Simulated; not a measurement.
# Cr4O6, PBEsol: a self-consistent calculation at fixed positions

Program: an electronic-structure code (development build), plane waves with its own PAW datasets. The cell is strained, with displaced atoms. It was generated, and needn't be a real material.

## Input

Lengths are in Å, energies in eV and positions fractional. Keys for the starting density, mixing and convergence are left out.

```yaml
crystal:
  lattice:
    - [5.31399857, 0.02928372, -0.03474222]
    - [3.07196825, 4.31185415, 0.04468951]
    - [3.0302229, 1.6425392, 4.12771759]
  atoms:
    - { symbol: Cr, position: [0.0909094, 0.09123308, 0.10443024] }
    - { symbol: Cr, position: [0.39555447, 0.39509844, 0.41609683] }
    - { symbol: Cr, position: [0.88215497, 0.92162017, 0.90046356] }
    - { symbol: Cr, position: [0.62016327, 0.57356444, 0.60260516] }
    - { symbol: O, position: [0.67597146, 0.79667482, 0.28805813] }
    - { symbol: O, position: [0.24302896, 0.70582015, 0.78969485] }
    - { symbol: O, position: [0.81375216, 0.27278953, 0.67943824] }
    - { symbol: O, position: [0.29637029, 0.18255416, 0.75011748] }
    - { symbol: O, position: [0.74321605, 0.31009251, 0.18834596] }
    - { symbol: O, position: [0.19569909, 0.77219942, 0.2951213] }
kpoints:
  mp_grid: { grid: [5, 5, 5], shift: [0.0, 0.0, 0.0] }
magnetization:
  spin_polarized: false
scf:
  occupations: { method: tetrahedron }
  lower_state_search: "off"
hamiltonian:
  pseudopotentials: { kind: paw }
  xc: pbesol
basis:
  ecutwfc: 420
```

## Result

- Free energy: -16729.8585 eV per cell, -1672.9858 eV per atom (its zero depends on the PAW datasets)
- Valence electrons: 92
- k-points at the start of the run: 63
- Spin: not polarised

Electrons near each atom are the smooth valence density's integral over a sphere (radii in Å: Cr 1.40, O 0.95). The spheres may overlap, only waves up to 11 Å⁻¹ are summed, and the values aren't ionic charges.

| Atom | Electrons |
|---|---|
| Cr 1 | 19.58 |
| Cr 2 | 18.56 |
| Cr 3 | 17.83 |
| Cr 4 | 20.32 |
| O 5 | 6.56 |
| O 6 | 6.23 |
| O 7 | 7.46 |
| O 8 | 6.53 |
| O 9 | 6.47 |
| O 10 | 6.92 |

Long-wave Fourier components of the smooth valence density, as its integral over the cell times exp(-iG·r), in electrons:

| h k l | d, Å | Re | Im |
|---|---|---|---|
| 1 1 1 | 4.512 | 1.55 | -0.19 |
| 0 0 1 | 4.122 | -2.28 | 0.88 |
| 1 0 0 | 4.065 | 0.57 | 1.82 |
| 0 1 0 | 3.975 | 0.66 | -2.14 |
| 0 1 1 | 3.630 | 24.7 | -1.34 |
| 1 1 0 | 3.620 | 22.7 | -2.42 |
| 1 0 1 | 3.545 | 20.2 | -0.02 |
| 1 1 2 | 2.676 | -34.1 | -0.95 |
| 2 1 1 | 2.641 | -34.8 | 0.14 |
| 1 2 1 | 2.624 | -31.8 | -3.60 |
| 1 0 -1 | 2.507 | 24.9 | -0.06 |
| 0 1 -1 | 2.437 | 24.2 | 1.60 |
| 1 -1 0 | 2.416 | 23.3 | -1.71 |
| 1 2 2 | 2.297 | 1.61 | 1.16 |

This state isn't known to be the ground state.
